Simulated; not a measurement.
# H4Se2Pt8B4Tl4, r2SCAN: a self-consistent calculation at fixed positions

Program: an electronic-structure code (development build), plane waves with its own PAW datasets. The cell is a stack of two films. It was generated, and needn't be a real material.

## Input

Lengths are in Å, energies in eV and positions fractional. Keys for the starting density, mixing and convergence are left out.

```yaml
crystal:
  lattice:
    - [4.105268, 0.060371, 0.020428]
    - [2.00035, -3.53521, -0.01012]
    - [0.117889, 0.135503, 23.961226]
  atoms:
    - { symbol: H, position: [0.90621, 0.004698, 0.106869] }
    - { symbol: H, position: [0.237689, 0.343672, 0.252372] }
    - { symbol: H, position: [0.231662, 0.326918, 0.036351] }
    - { symbol: H, position: [0.564828, 0.685064, 0.181563] }
    - { symbol: Se, position: [0.569584, 0.669459, 0.069632] }
    - { symbol: Se, position: [0.931497, 0.991894, 0.212873] }
    - { symbol: Pt, position: [0.074558, 0.951526, 0.457003] }
    - { symbol: Pt, position: [0.066323, 0.944232, 0.796595] }
    - { symbol: Pt, position: [0.421541, 0.290946, 0.626187] }
    - { symbol: Pt, position: [0.410954, 0.286712, 0.96619] }
    - { symbol: Pt, position: [0.069413, 0.951861, 0.566332] }
    - { symbol: Pt, position: [0.099553, 0.932275, 0.905728] }
    - { symbol: Pt, position: [0.422981, 0.272727, 0.395697] }
    - { symbol: Pt, position: [0.394455, 0.285007, 0.73489] }
    - { symbol: B, position: [0.087247, 0.932293, 0.342562] }
    - { symbol: B, position: [0.069956, 0.957852, 0.681089] }
    - { symbol: B, position: [0.418421, 0.281741, 0.509191] }
    - { symbol: B, position: [0.415222, 0.293785, 0.853547] }
    - { symbol: Tl, position: [0.735152, 0.618908, 0.596925] }
    - { symbol: Tl, position: [0.739806, 0.6183, 0.937254] }
    - { symbol: Tl, position: [0.735613, 0.620921, 0.427642] }
    - { symbol: Tl, position: [0.734669, 0.604984, 0.7647] }
kpoints:
  mp_grid: { grid: [5, 5, 1], shift: [0.5, 0.5, 0.5] }
magnetization:
  spin_polarized: false
scf:
  occupations: { method: fermi_dirac }
  lower_state_search: "off"
hamiltonian:
  pseudopotentials: { kind: paw }
  xc: r2scan
basis:
  ecutwfc: 500
```

## Result

- Free energy: -157745.7806 eV per cell, -7170.2628 eV per atom (its zero depends on the PAW datasets)
- Energy extrapolated to zero smearing: -157745.6512 eV per cell
- Valence electrons: 244
- k-points at the start of the run: 13
- Spin: not polarised

Electrons near each atom are the smooth valence density's integral over a sphere (radii in Å: H 0.66, Se 1.40, Pt 1.40, B 1.15, Tl 1.40). The spheres may overlap, only waves up to 11 Å⁻¹ are summed, and the values aren't ionic charges.

| Atom | Electrons |
|---|---|
| H 1 | 0.41 |
| H 2 | 0.40 |
| H 3 | 0.54 |
| H 4 | 0.41 |
| Se 5 | 14.60 |
| Se 6 | 14.51 |
| Pt 7 | 17.42 |
| Pt 8 | 17.38 |
| Pt 9 | 17.46 |
| Pt 10 | 17.37 |
| Pt 11 | 17.42 |
| Pt 12 | 17.40 |
| Pt 13 | 17.29 |
| Pt 14 | 17.42 |
| B 15 | 2.00 |
| B 16 | 2.17 |
| B 17 | 2.17 |
| B 18 | 2.17 |
| Tl 19 | 12.12 |
| Tl 20 | 12.09 |
| Tl 21 | 12.08 |
| Tl 22 | 12.07 |

Long-wave Fourier components of the smooth valence density, as its integral over the cell times exp(-iG·r), in electrons:

| h k l | d, Å | Re | Im |
|---|---|---|---|
| 0 0 1 | 23.959 | -17.3 | 50.1 |
| 0 0 2 | 11.980 | 24.7 | 16.1 |
| 0 0 3 | 7.986 | -0.91 | -4.07 |
| 0 0 4 | 5.990 | 0.26 | 26.9 |
| 0 0 5 | 4.792 | 45.9 | 13.1 |
| 0 0 6 | 3.993 | -74.3 | 18.9 |
| 1 0 0 | 3.602 | -1.14 | -11.0 |
| 1 0 1 | 3.570 | 5.03 | 3.76 |
| 0 1 0 | 3.564 | 20.3 | -1.94 |
| 1 0 -1 | 3.555 | -23.6 | 9.29 |
| 0 1 -1 | 3.531 | -14.9 | 15.1 |
| 0 1 1 | 3.520 | -1.25 | 7.71 |
| 1 1 0 | 3.512 | 26.3 | 10.5 |
| 1 1 1 | 3.477 | -5.92 | -13.7 |

This state isn't known to be the ground state.
